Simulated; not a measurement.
# Se4Na6Pd, r2SCAN: a self-consistent calculation at fixed positions

Program: an electronic-structure code (development build), plane waves with its own PAW datasets. The cell is a crystal's, with a point defect. It was generated, and needn't be a real material.

## Input

Lengths are in Å, energies in eV and positions fractional. Keys for the starting density, mixing and convergence are left out.

```yaml
crystal:
  lattice:
    - [3.890772, 2.237844, 5.671001]
    - [-3.797987, 2.162749, 5.6371]
    - [-0.018641, -4.424062, 5.663344]
  atoms:
    - { symbol: Se, position: [0.112921, 0.141764, 0.147364] }
    - { symbol: Se, position: [0.358803, 0.357171, 0.352223] }
    - { symbol: Se, position: [0.859701, 0.860157, 0.870637] }
    - { symbol: Se, position: [0.649953, 0.639327, 0.636489] }
    - { symbol: Na, position: [0.958949, 0.520292, 0.280197] }
    - { symbol: Na, position: [0.245227, 0.973445, 0.534936] }
    - { symbol: Na, position: [0.521105, 0.256837, 0.986336] }
    - { symbol: Na, position: [0.027805, 0.478327, 0.751386] }
    - { symbol: Na, position: [0.749353, 0.027828, 0.474229] }
    - { symbol: Na, position: [0.493383, 0.741101, 0.021416] }
    - { symbol: Pd, position: [0.491209, 0.503126, 0.516585] }
kpoints:
  mp_grid: { grid: [3, 3, 3], shift: [0.5, 0.5, 0.0] }
magnetization:
  spin_polarized: false
scf:
  occupations: { method: fermi_dirac }
  lower_state_search: "off"
hamiltonian:
  pseudopotentials: { kind: paw }
  xc: r2scan
basis:
  ecutwfc: 500
```

## Result

- Free energy: -37839.2840 eV per cell, -3439.9349 eV per atom (its zero depends on the PAW datasets)
- Energy extrapolated to zero smearing: -37839.0926 eV per cell
- Valence electrons: 136
- k-points at the start of the run: 14
- Spin: not polarised

Electrons near each atom are the smooth valence density's integral over a sphere (radii in Å: Se 1.40, Na 1.40, Pd 1.40). The spheres may overlap, only waves up to 11 Å⁻¹ are summed, and the values aren't ionic charges.

| Atom | Electrons |
|---|---|
| Se 1 | 14.96 |
| Se 2 | 15.10 |
| Se 3 | 14.98 |
| Se 4 | 15.18 |
| Na 5 | 8.31 |
| Na 6 | 8.27 |
| Na 7 | 8.30 |
| Na 8 | 8.29 |
| Na 9 | 8.29 |
| Na 10 | 8.29 |
| Pd 11 | 17.26 |

Long-wave Fourier components of the smooth valence density, as its integral over the cell times exp(-iG·r), in electrons:

| h k l | d, Å | Re | Im |
|---|---|---|---|
| 1 0 0 | 6.250 | -13.6 | 2.77 |
| 0 0 1 | 6.176 | -16.7 | 0.15 |
| 0 1 0 | 6.127 | -16.8 | -0.14 |
| 1 1 1 | 5.657 | -13.3 | 0.98 |
| 0 1 1 | 5.246 | -6.90 | -1.68 |
| 1 0 1 | 5.229 | -4.71 | 0.07 |
| 1 1 0 | 5.214 | -4.65 | -0.32 |
| 1 0 -1 | 3.862 | 42.1 | 3.71 |
| 1 -1 0 | 3.844 | 47.3 | 1.83 |
| 0 1 -1 | 3.797 | 47.1 | 1.33 |
| 2 1 1 | 3.596 | -22.6 | -2.40 |
| 1 1 2 | 3.577 | -22.3 | -4.63 |
| 1 2 1 | 3.553 | -22.2 | -2.90 |
| 1 -1 -1 | 3.286 | -10.7 | 1.69 |

This state isn't known to be the ground state.
